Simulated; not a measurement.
# Pr2O2Br2, a composed functional: a self-consistent calculation at fixed positions

Program: an electronic-structure code (development build), plane waves with its own PAW datasets. The cell is a slab in vacuum. It was generated, and needn't be a real material.

## Input

Lengths are in Å, energies in eV and positions fractional. Keys for the starting density, mixing and convergence are left out.

```yaml
crystal:
  lattice:
    - [7.343247, 0.0, 0.0]
    - [0.257611, 4.046044, 0.0]
    - [0.0, 0.0, 19.22026913]
  atoms:
    - { symbol: Pr, position: [0.142416, 0.26498, 0.44224147] }
    - { symbol: Pr, position: [0.792775, 0.792382, 0.55506696] }
    - { symbol: O, position: [0.989262, 0.739001, 0.44935022] }
    - { symbol: O, position: [0.963205, 0.302451, 0.55206555] }
    - { symbol: Br, position: [0.633972, 0.180956, 0.45478122] }
    - { symbol: Br, position: [0.323648, 0.76246, 0.55775853] }
kpoints:
  mp_grid: { grid: [3, 5, 1], shift: [0.5, 0.5, 0.0] }
magnetization:
  spin_polarized: false
scf:
  occupations: { method: fermi_dirac }
hamiltonian:
  pseudopotentials: { kind: paw }
  xc: { exchange: r2scan, correlation: pbesol }
efield:
  axis: 3
  dipole_correction: true
  amplitude: 0.094
basis:
  ecutwfc: 500
```

## Result

- Free energy: -20662.3817 eV per cell, -3443.7303 eV per atom (its zero depends on the PAW datasets)
- Energy extrapolated to zero smearing: -20662.1173 eV per cell
- Valence electrons: 52
- k-points at the start of the run: 8
- Spin: not polarised

Electrons near each atom are the smooth valence density's integral over a sphere (radii in Å: Pr 1.40, O 0.95, Br 1.40). The spheres may overlap, only waves up to 11 Å⁻¹ are summed, and the values aren't ionic charges.

| Atom | Electrons |
|---|---|
| Pr 1 | 10.38 |
| Pr 2 | 10.36 |
| O 3 | 5.67 |
| O 4 | 5.63 |
| Br 5 | 6.19 |
| Br 6 | 6.11 |

Long-wave Fourier components of the smooth valence density, as its integral over the cell times exp(-iG·r), in electrons:

| h k l | d, Å | Re | Im |
|---|---|---|---|
| 0 0 1 | 19.220 | -48.2 | 0.39 |
| 0 0 2 | 9.610 | 37.8 | -0.62 |
| 1 0 0 | 7.328 | 14.4 | 2.76 |
| 1 0 1 | 6.848 | -16.5 | -3.93 |
| 1 0 -1 | 6.848 | -10.3 | -1.59 |
| 0 0 3 | 6.407 | -23.5 | 0.62 |
| 1 0 2 | 5.827 | 16.3 | 4.72 |
| 1 0 -2 | 5.827 | 5.01 | 0.66 |
| 1 0 3 | 4.823 | -13.9 | -4.85 |
| 1 0 -3 | 4.823 | 0.46 | -0.08 |
| 0 0 4 | 4.805 | 8.62 | -0.40 |
| 0 1 0 | 4.046 | 1.40 | 0.44 |
| 1 0 4 | 4.018 | 9.74 | 4.22 |
| 1 0 -4 | 4.018 | -5.15 | -0.21 |

This state isn't known to be the ground state.
